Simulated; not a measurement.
# CuN, LDA +U: a self-consistent calculation at fixed positions

Program: an electronic-structure code (development build), plane waves with its own PAW datasets. The cell is a known structure type with other elements put in, at an estimated volume. It was generated, and needn't be a real material.

## Input

Lengths are in Å, energies in eV and positions fractional. Keys for the starting density, mixing and convergence are left out.

```yaml
crystal:
  lattice:
    - [0.0, 2.07669228, 2.07669228]
    - [2.07669228, 0.0, 2.07669228]
    - [2.07669228, 2.07669228, 0.0]
  atoms:
    - { symbol: Cu, position: [0.0, 0.0, 0.0], spin: 2.0 }
    - { symbol: "N", position: [0.5, 0.5, 0.5] }
kpoints:
  mp_grid: { grid: [7, 7, 7], shift: [0.0, 0.0, 0.0] }
magnetization:
  spin_polarized: true
scf:
  occupations: { method: fermi_dirac, width: 0.03 }
hamiltonian:
  pseudopotentials: { kind: paw }
  xc: lda
  hubbard:
    projectors: all-electron-ortho-atomic
    sites: [{ species: Cu, l: d, u_eff: 4.09 }]
basis:
  ecutwfc: 420
```

## Result

- Free energy: -6926.6704 eV per cell, -3463.3352 eV per atom (its zero depends on the PAW datasets)
- Energy extrapolated to zero smearing: -6926.6678 eV per cell
- Valence electrons: 24
- k-points at the start of the run: 20
- Spin: collinear, with every site's spin moment under 0.01 μB

Electrons near each atom are the smooth valence density's integral over a sphere (radii in Å: Cu 1.40, N 1.02). The spheres may overlap, only waves up to 11 Å⁻¹ are summed, and the values aren't ionic charges.

| Atom | Electrons |
|---|---|
| Cu 1 | 19.21 |
| N 2 | 4.70 |

Eigenvalues of the Hubbard occupation matrices (spin up; spin down):

- Cu 1 3d: 0.87 0.87 0.99 0.99 0.99; 0.87 0.87 0.99 0.99 0.99

Long-wave Fourier components of the smooth valence density, as its integral over the cell times exp(-iG·r), in electrons:

| h k l | d, Å | Re | Im |
|---|---|---|---|
| 0 0 1 | 2.398 | 10.3 | 0.00 |
| 0 1 0 | 2.398 | 10.3 | 0.00 |
| 1 0 0 | 2.398 | 10.3 | 0.00 |
| 1 1 1 | 2.398 | 10.3 | 0.00 |
| 0 1 1 | 2.077 | 13.8 | 0.00 |
| 1 0 1 | 2.077 | 13.8 | 0.00 |
| 1 1 0 | 2.077 | 13.8 | 0.00 |
| 0 1 -1 | 1.468 | 9.31 | 0.00 |
| 1 0 -1 | 1.468 | 9.31 | 0.00 |
| 1 1 2 | 1.468 | 9.31 | 0.00 |
| 1 2 1 | 1.468 | 9.31 | 0.00 |
| 1 -1 0 | 1.468 | 9.31 | 0.00 |
| 2 1 1 | 1.468 | 9.31 | 0.00 |
| 0 1 2 | 1.252 | 6.16 | 0.00 |

This state isn't known to be the ground state.
